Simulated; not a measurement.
# Cs8Te8Mn4, r2SCAN: a self-consistent calculation at fixed positions

Program: an electronic-structure code (development build), plane waves with its own PAW datasets. The cell is a slab in vacuum. It was generated, and needn't be a real material.

## Input

Lengths are in Å, energies in eV and positions fractional. Keys for the starting density, mixing and convergence are left out.

```yaml
crystal:
  lattice:
    - [6.955855, 0.0, 0.0]
    - [-3.535562, 8.386852, 0.0]
    - [0.0, 0.0, 29.1090247]
  atoms:
    - { symbol: Cs, position: [0.723897, 0.459488, 0.39933588] }
    - { symbol: Cs, position: [0.496947, 0.036539, 0.63920928] }
    - { symbol: Cs, position: [0.113051, 0.200023, 0.31834433] }
    - { symbol: Cs, position: [0.893558, 0.787113, 0.54548889] }
    - { symbol: Cs, position: [0.468402, 0.936097, 0.47273052] }
    - { symbol: Cs, position: [0.228537, 0.492187, 0.70620479] }
    - { symbol: Cs, position: [0.126504, 0.306627, 0.47624465] }
    - { symbol: Cs, position: [0.934662, 0.893116, 0.70799434] }
    - { symbol: Te, position: [0.95634, 0.918993, 0.42437443] }
    - { symbol: Te, position: [0.712134, 0.47233, 0.66202936] }
    - { symbol: Te, position: [0.893332, 0.75734, 0.29200566] }
    - { symbol: Te, position: [0.645874, 0.328512, 0.53175181] }
    - { symbol: Te, position: [0.29898, 0.587286, 0.37964728] }
    - { symbol: Te, position: [0.069256, 0.17782, 0.60786058] }
    - { symbol: Te, position: [0.515192, 0.074081, 0.33560979] }
    - { symbol: Te, position: [0.329017, 0.643814, 0.57373813] }
    - { symbol: Mn, position: [0.170696, 0.849141, 0.35798671] }
    - { symbol: Mn, position: [0.937328, 0.407388, 0.59317845] }
    - { symbol: Mn, position: [0.670255, 0.835783, 0.35337802] }
    - { symbol: Mn, position: [0.434406, 0.41411, 0.58940002] }
kpoints:
  mp_grid: { grid: [3, 2, 1], shift: [0.5, 0.5, 0.0] }
magnetization:
  spin_polarized: false
scf:
  occupations: { method: fermi_dirac }
  lower_state_search: "off"
hamiltonian:
  pseudopotentials: { kind: paw }
  xc: r2scan
efield:
  axis: 3
  dipole_correction: true
basis:
  ecutwfc: 500
```

## Result

- Free energy: -117067.0988 eV per cell, -5853.3549 eV per atom (its zero depends on the PAW datasets)
- Energy extrapolated to zero smearing: -117066.6507 eV per cell
- Valence electrons: 260
- k-points at the start of the run: 3
- Spin: not polarised

Electrons near each atom are the smooth valence density's integral over a sphere (radii in Å: Cs 1.40, Te 1.40, Mn 1.40). The spheres may overlap, only waves up to 11 Å⁻¹ are summed, and the values aren't ionic charges.

| Atom | Electrons |
|---|---|
| Cs 1 | 6.70 |
| Cs 2 | 6.69 |
| Cs 3 | 6.70 |
| Cs 4 | 6.70 |
| Cs 5 | 6.69 |
| Cs 6 | 6.69 |
| Cs 7 | 6.70 |
| Cs 8 | 6.67 |
| Te 9 | 14.21 |
| Te 10 | 14.16 |
| Te 11 | 14.11 |
| Te 12 | 14.23 |
| Te 13 | 14.14 |
| Te 14 | 14.21 |
| Te 15 | 14.17 |
| Te 16 | 14.21 |
| Mn 17 | 14.23 |
| Mn 18 | 14.25 |
| Mn 19 | 14.08 |
| Mn 20 | 14.37 |

Long-wave Fourier components of the smooth valence density, as its integral over the cell times exp(-iG·r), in electrons:

| h k l | d, Å | Re | Im |
|---|---|---|---|
| 0 0 1 | 29.109 | -179 | -10.5 |
| 0 0 2 | 14.555 | 18.5 | 1.97 |
| 0 0 3 | 9.703 | 79.9 | 25.0 |
| 0 1 0 | 8.387 | -11.9 | 11.2 |
| 0 1 1 | 8.059 | 53.0 | -41.2 |
| 0 1 -1 | 8.059 | -25.1 | 43.7 |
| 0 0 4 | 7.277 | -71.4 | -47.6 |
| 0 1 2 | 7.267 | -65.4 | 31.9 |
| 0 1 -2 | 7.267 | 34.1 | -72.7 |
| 1 -1 0 | 6.441 | 14.1 | -6.81 |
| 1 0 0 | 6.410 | 8.15 | 3.03 |
| 0 1 3 | 6.345 | 40.4 | -10.1 |
| 0 1 -3 | 6.345 | -21.1 | 49.8 |
| 1 -1 1 | 6.289 | -11.3 | -0.70 |

This state isn't known to be the ground state.
